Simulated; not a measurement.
# Cu3NF3, BLYP +U with spin-orbit coupling: a self-consistent calculation at fixed positions

Program: an electronic-structure code (development build), plane waves with its own PAW datasets. The cell is a known structure type with other elements put in, then strained and with its atoms displaced. It was generated, and needn't be a real material.

## Input

Lengths are in Å, energies in eV and positions fractional. Keys for the starting density, mixing and convergence are left out.

```yaml
crystal:
  lattice:
    - [3.978758, 0.008445, -0.006761]
    - [0.008445, 3.986283, 0.00251]
    - [-0.006761, 0.00251, 3.962388]
  atoms:
    - { symbol: Cu, position: [0.06392, 0.453741, 0.518235], spin: 1, spin_axis: [1.0, 0.00212, -0.0017] }
    - { symbol: Cu, position: [0.490491, 0.978721, 0.56739], spin: 1, spin_axis: [1.0, 0.00212, -0.0017] }
    - { symbol: Cu, position: [0.501468, 0.47226, 0.014985], spin: 1, spin_axis: [1.0, 0.00212, -0.0017] }
    - { symbol: "N", position: [0.545402, 0.48244, 0.459368] }
    - { symbol: F, position: [0.467144, 0.959999, 0.040617] }
    - { symbol: F, position: [0.998294, 0.518887, 0.019637] }
    - { symbol: F, position: [0.996576, 0.03018, 0.512124] }
kpoints:
  mp_grid: { grid: [5, 5, 5], shift: [0.0, 0.0, 0.0] }
magnetization:
  noncollinear: true
  spin_orbit: true
scf:
  occupations: { method: fermi_dirac }
hamiltonian:
  pseudopotentials: { kind: paw_fr }
  xc: blyp
  hubbard:
    projectors: all-electron-ortho-atomic
    sites: [{ species: Cu, l: d, u_eff: 5.88 }]
basis:
  ecutwfc: 420
```

## Result

- Free energy: -22711.3390 eV per cell, -3244.4770 eV per atom (its zero depends on the PAW datasets)
- Energy extrapolated to zero smearing: -22711.2986 eV per cell
- Valence electrons: 83
- k-points at the start of the run: 125
- Spin: spinor wavefunctions
- Total spin moment of the cell: about (0.8, 0.0, -0.2) μB

Electrons near each atom are the smooth valence density's integral over a sphere (radii in Å: Cu 1.40, N 1.02, F 0.96). The spheres may overlap, only waves up to 11 Å⁻¹ are summed, and the values aren't ionic charges. The spin moments are the program's own, under a smooth weight round each atom that overlaps its neighbours', so an atom can show some of a neighbour's spin and they needn't add up to the total.

| Atom | Electrons | Spin moment (x, y, z), μB |
|---|---|---|
| Cu 1 | 19.78 | 0.30, -0.01, -0.07 |
| Cu 2 | 19.29 | 0.28, -0.03, -0.05 |
| Cu 3 | 19.54 | -0.05, 0.08, -0.01 |
| N 4 | 4.95 | 0.23, 0.01, -0.05 |
| F 5 | 6.81 | 0.03, 0.01, -0.01 |
| F 6 | 6.79 | 0.01, 0.01, -0.01 |
| F 7 | 6.86 | 0.10, -0.01, -0.02 |

Eigenvalues of the Hubbard occupation matrices (spin and orbital together):

- Cu 1 3d: 0.67 0.92 0.98 0.98 0.99 0.99 0.99 1.00 1.00 1.00
- Cu 2 3d: 0.72 0.94 0.98 0.98 0.99 0.99 0.99 0.99 1.00 1.00
- Cu 3 3d: 0.76 0.86 0.98 0.99 0.99 0.99 0.99 0.99 1.00 1.00

Long-wave Fourier components of the smooth valence density, as its integral over the cell times exp(-iG·r), in electrons:

| h k l | d, Å | Re | Im |
|---|---|---|---|
| 0 1 0 | 3.986 | -13.4 | -4.59 |
| 1 0 0 | 3.979 | -14.9 | -7.01 |
| 0 0 1 | 3.962 | -12.6 | 4.07 |
| 1 1 0 | 2.822 | -15.6 | -2.00 |
| 1 0 -1 | 2.812 | -17.0 | 5.57 |
| 0 1 1 | 2.812 | -15.6 | 9.14 |
| 1 -1 0 | 2.810 | -13.4 | 6.90 |
| 0 1 -1 | 2.808 | -15.3 | -2.98 |
| 1 0 1 | 2.803 | -15.1 | 3.25 |
| 1 1 -1 | 2.300 | 20.3 | 9.06 |
| 1 1 1 | 2.297 | 21.3 | -3.80 |
| 1 -1 -1 | 2.296 | 19.7 | -5.53 |
| 1 -1 1 | 2.289 | 16.0 | -17.5 |
| 0 2 0 | 1.993 | 44.4 | 13.2 |

This state isn't known to be the ground state.
